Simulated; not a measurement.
# O4Na2Mn2, r2SCAN: a self-consistent calculation at fixed positions

Program: an electronic-structure code (development build), plane waves with its own PAW datasets. The cell matches entry 1527918 of the Crystallography Open Database, at 1.035 times its volume per atom.

## Input

Lengths are in Å, energies in eV and positions fractional. Keys for the starting density, mixing and convergence are left out.

```yaml
crystal:
  lattice:
    - [5.11800923, 1.44632245, -5.37590977]
    - [2.84713127, -1.44632245, 0.0]
    - [0.5762533, 1.44632245, 5.37590977]
  atoms:
    - { symbol: O, position: [0.2415, 0.278, 0.0365], spin: 0.0 }
    - { symbol: O, position: [0.7415, 0.278, 0.5365], spin: 0.0 }
    - { symbol: O, position: [0.2585, 0.722, 0.4635], spin: 0.0 }
    - { symbol: O, position: [0.7585, 0.722, 0.9635], spin: 0.0 }
    - { symbol: Na, position: [0.0, 0.5, 0.5], spin: 0.0 }
    - { symbol: Na, position: [0.5, 0.5, 0.0], spin: 0.0 }
    - { symbol: Mn, position: [0.0, 0.0, 0.0], spin: 4.5 }
    - { symbol: Mn, position: [0.5, 0.0, 0.5], spin: -4.5 }
kpoints:
  mp_grid: { grid: [4, 7, 4], shift: [0.0, 0.0, 0.0] }
magnetization:
  spin_polarized: true
scf:
  occupations: { method: fermi_dirac }
hamiltonian:
  pseudopotentials: { kind: paw }
  xc: r2scan
basis:
  ecutwfc: 500
```

## Result

- Free energy: -13065.4950 eV per cell, -1633.1869 eV per atom (its zero depends on the PAW datasets)
- Energy extrapolated to zero smearing: -13065.4946 eV per cell
- Valence electrons: 72
- k-points at the start of the run: 58
- Spin: collinear
- Total spin moment of the cell: about 0.0 μB

Electrons near each atom are the smooth valence density's integral over a sphere (radii in Å: O 0.95, Na 1.40, Mn 1.40). The spheres may overlap, only waves up to 11 Å⁻¹ are summed, and the values aren't ionic charges. The spin moments are the program's own, from other spheres that don't overlap.

| Atom | Electrons | Spin moment, μB |
|---|---|---|
| O 1 | 5.71 | 0.05 |
| O 2 | 5.71 | -0.05 |
| O 3 | 5.71 | -0.05 |
| O 4 | 5.71 | 0.05 |
| Na 5 | 8.49 | 0.00 |
| Na 6 | 8.49 | 0.00 |
| Mn 7 | 14.71 | 3.34 |
| Mn 8 | 14.71 | -3.34 |

Long-wave Fourier components of the smooth valence density, as its integral over the cell times exp(-iG·r), in electrons:

| h k l | d, Å | Re | Im |
|---|---|---|---|
| 1 0 -1 | 5.376 | 16.3 | 0.00 |
| 2 1 0 | 2.831 | 7.91 | 0.00 |
| 2 0 -2 | 2.688 | 17.6 | 0.00 |
| 1 1 1 | 2.623 | 16.0 | 0.00 |
| 0 1 0 | 2.533 | 3.19 | 0.00 |
| 1 0 1 | 2.533 | 3.20 | 0.00 |
| 1 1 -1 | 2.478 | 14.8 | 0.00 |
| 2 0 0 | 2.478 | 14.8 | 0.00 |
| 3 1 -1 | 2.401 | 44.4 | 0.00 |
| 1 -1 -1 | 2.142 | 39.3 | 0.00 |
| 0 0 2 | 2.142 | 39.3 | 0.00 |
| 0 1 2 | 2.062 | -2.83 | 0.00 |
| 2 1 -2 | 2.045 | -0.20 | 0.00 |
| 3 0 -1 | 2.045 | -0.19 | 0.00 |

This state isn't known to be the ground state.
